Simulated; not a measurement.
# Na3Be3H9, a composed functional: a self-consistent calculation at fixed positions

Program: an electronic-structure code (development build), plane waves with its own PAW datasets. The cell is a slab in vacuum. It was generated, and needn't be a real material.

## Input

Lengths are in Å, energies in eV and positions fractional. Keys for the starting density, mixing and convergence are left out.

```yaml
crystal:
  lattice:
    - [4.68564, 0.0, 0.0]
    - [-2.359817, -4.052221, 0.0]
    - [0.0, 0.0, 21.85987866]
  atoms:
    - { symbol: Na, position: [0.638097, 0.416095, 0.38884022] }
    - { symbol: Na, position: [0.959842, 0.091291, 0.47576371] }
    - { symbol: Na, position: [0.241253, 0.6873, 0.57639639] }
    - { symbol: Be, position: [0.274534, 0.749718, 0.43808726] }
    - { symbol: Be, position: [0.608626, 0.371747, 0.53358733] }
    - { symbol: Be, position: [0.886129, 0.028367, 0.61115978] }
    - { symbol: H, position: [0.633218, 0.991799, 0.38885328] }
    - { symbol: H, position: [0.019301, 0.636043, 0.48789394] }
    - { symbol: H, position: [0.304821, 0.268733, 0.56609524] }
    - { symbol: H, position: [0.056895, 0.910029, 0.39402508] }
    - { symbol: H, position: [0.40654, 0.531829, 0.4896995] }
    - { symbol: H, position: [0.794712, 0.336672, 0.56087185] }
    - { symbol: H, position: [0.053785, 0.381319, 0.39003457] }
    - { symbol: H, position: [0.405877, 0.019415, 0.47806882] }
    - { symbol: H, position: [0.804282, 0.767317, 0.5645561] }
kpoints:
  mp_grid: { grid: [5, 5, 1], shift: [0.5, 0.5, 0.0] }
magnetization:
  spin_polarized: false
scf:
  occupations: { method: cold, width: 0.0207 }
  lower_state_search: "off"
hamiltonian:
  pseudopotentials: { kind: paw }
  xc: { exchange: { rpw86: 0.62, b88: 0.38 }, correlation: pbesol }
efield:
  axis: 3
  dipole_correction: true
  amplitude: -0.288
basis:
  ecutwfc: 420
```

## Result

- Free energy: -4907.3492 eV per cell, -327.1566 eV per atom (its zero depends on the PAW datasets)
- Energy extrapolated to zero smearing: -4907.3488 eV per cell
- Valence electrons: 42
- k-points at the start of the run: 13
- Spin: not polarised

Electrons near each atom are the smooth valence density's integral over a sphere (radii in Å: Na 1.40, Be 1.31, H 0.66). The spheres may overlap, only waves up to 11 Å⁻¹ are summed, and the values aren't ionic charges.

| Atom | Electrons |
|---|---|
| Na 1 | 8.36 |
| Na 2 | 8.45 |
| Na 3 | 8.42 |
| Be 4 | 2.18 |
| Be 5 | 2.49 |
| Be 6 | 1.50 |
| H 7 | 0.59 |
| H 8 | 0.69 |
| H 9 | 0.71 |
| H 10 | 0.62 |
| H 11 | 0.67 |
| H 12 | 0.84 |
| H 13 | 0.60 |
| H 14 | 0.72 |
| H 15 | 0.72 |

Long-wave Fourier components of the smooth valence density, as its integral over the cell times exp(-iG·r), in electrons:

| h k l | d, Å | Re | Im |
|---|---|---|---|
| 0 0 1 | 21.860 | -36.8 | -3.01 |
| 0 0 2 | 10.930 | 23.5 | 4.19 |
| 0 0 3 | 7.287 | -7.99 | -2.66 |
| 0 0 4 | 5.465 | -4.06 | -0.82 |
| 0 0 5 | 4.372 | 9.36 | 4.02 |
| 1 -1 0 | 4.064 | -1.25 | 0.10 |
| 0 1 0 | 4.052 | -2.83 | -0.93 |
| 1 0 0 | 4.049 | 3.36 | 0.14 |
| 1 -1 1 | 3.995 | -3.65 | -4.39 |
| 1 -1 -1 | 3.995 | 5.32 | 2.11 |
| 0 1 1 | 3.984 | -3.62 | 2.11 |
| 0 1 -1 | 3.984 | 6.59 | -0.69 |
| 1 0 1 | 3.981 | 1.99 | 2.42 |
| 1 0 -1 | 3.981 | -9.85 | -1.39 |

This state isn't known to be the ground state.
